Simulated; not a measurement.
# Au2Sc6, r2SCAN: a self-consistent calculation at fixed positions

Program: an electronic-structure code (development build), plane waves with its own PAW datasets. The cell is disordered. It was generated, and needn't be a real material.

## Input

Lengths are in Å, energies in eV and positions fractional. Keys for the starting density, mixing and convergence are left out.

```yaml
crystal:
  lattice:
    - [5.107422, 0.606059, 0.881523]
    - [-0.292268, 5.35719, -0.295038]
    - [0.3152, -0.800788, 6.867634]
  atoms:
    - { symbol: Au, position: [0.890635, 0.625469, 0.090938] }
    - { symbol: Au, position: [0.566981, 0.921489, 0.986191] }
    - { symbol: Sc, position: [0.105306, 0.930243, 0.471215] }
    - { symbol: Sc, position: [0.420961, 0.358552, 0.723869] }
    - { symbol: Sc, position: [0.936738, 0.488543, 0.635972] }
    - { symbol: Sc, position: [0.377088, 0.512465, 0.151829] }
    - { symbol: Sc, position: [0.717238, 0.200105, 0.312965] }
    - { symbol: Sc, position: [0.078406, 0.03315, 0.925031] }
kpoints:
  mp_grid: { grid: [4, 4, 3], shift: [0.5, 0.5, 0.5] }
magnetization:
  spin_polarized: false
scf:
  occupations: { method: fermi_dirac }
  lower_state_search: "off"
hamiltonian:
  pseudopotentials: { kind: paw }
  xc: r2scan
basis:
  ecutwfc: 500
```

## Result

- Free energy: -39169.3961 eV per cell, -4896.1745 eV per atom (its zero depends on the PAW datasets)
- Energy extrapolated to zero smearing: -39169.2417 eV per cell
- Valence electrons: 104
- k-points at the start of the run: 24
- Spin: not polarised

Electrons near each atom are the smooth valence density's integral over a sphere (radii in Å: Au 1.40, Sc 1.40). The spheres may overlap, only waves up to 11 Å⁻¹ are summed, and the values aren't ionic charges.

| Atom | Electrons |
|---|---|
| Au 1 | 18.04 |
| Au 2 | 18.05 |
| Sc 3 | 9.48 |
| Sc 4 | 9.58 |
| Sc 5 | 9.58 |
| Sc 6 | 9.58 |
| Sc 7 | 9.58 |
| Sc 8 | 9.58 |

Long-wave Fourier components of the smooth valence density, as its integral over the cell times exp(-iG·r), in electrons:

| h k l | d, Å | Re | Im |
|---|---|---|---|
| 0 0 1 | 6.664 | 24.5 | -5.06 |
| 0 1 0 | 5.271 | -1.04 | 5.59 |
| 1 0 0 | 5.093 | 4.73 | 8.73 |
| 0 1 -1 | 4.571 | -1.98 | 13.9 |
| 1 0 1 | 4.535 | -0.65 | 7.42 |
| 1 1 0 | 3.841 | -7.89 | 6.35 |
| 0 1 1 | 3.803 | 10.5 | 17.1 |
| 1 0 -1 | 3.688 | -18.1 | 7.69 |
| 1 -1 1 | 3.520 | 3.51 | 14.9 |
| 1 -1 0 | 3.507 | -1.86 | -9.71 |
| 1 1 1 | 3.362 | -15.9 | -6.12 |
| 0 0 2 | 3.332 | 13.9 | -12.2 |
| 1 1 -1 | 3.295 | -25.6 | 6.00 |
| 1 0 2 | 3.105 | 10.7 | -2.42 |

This state isn't known to be the ground state.
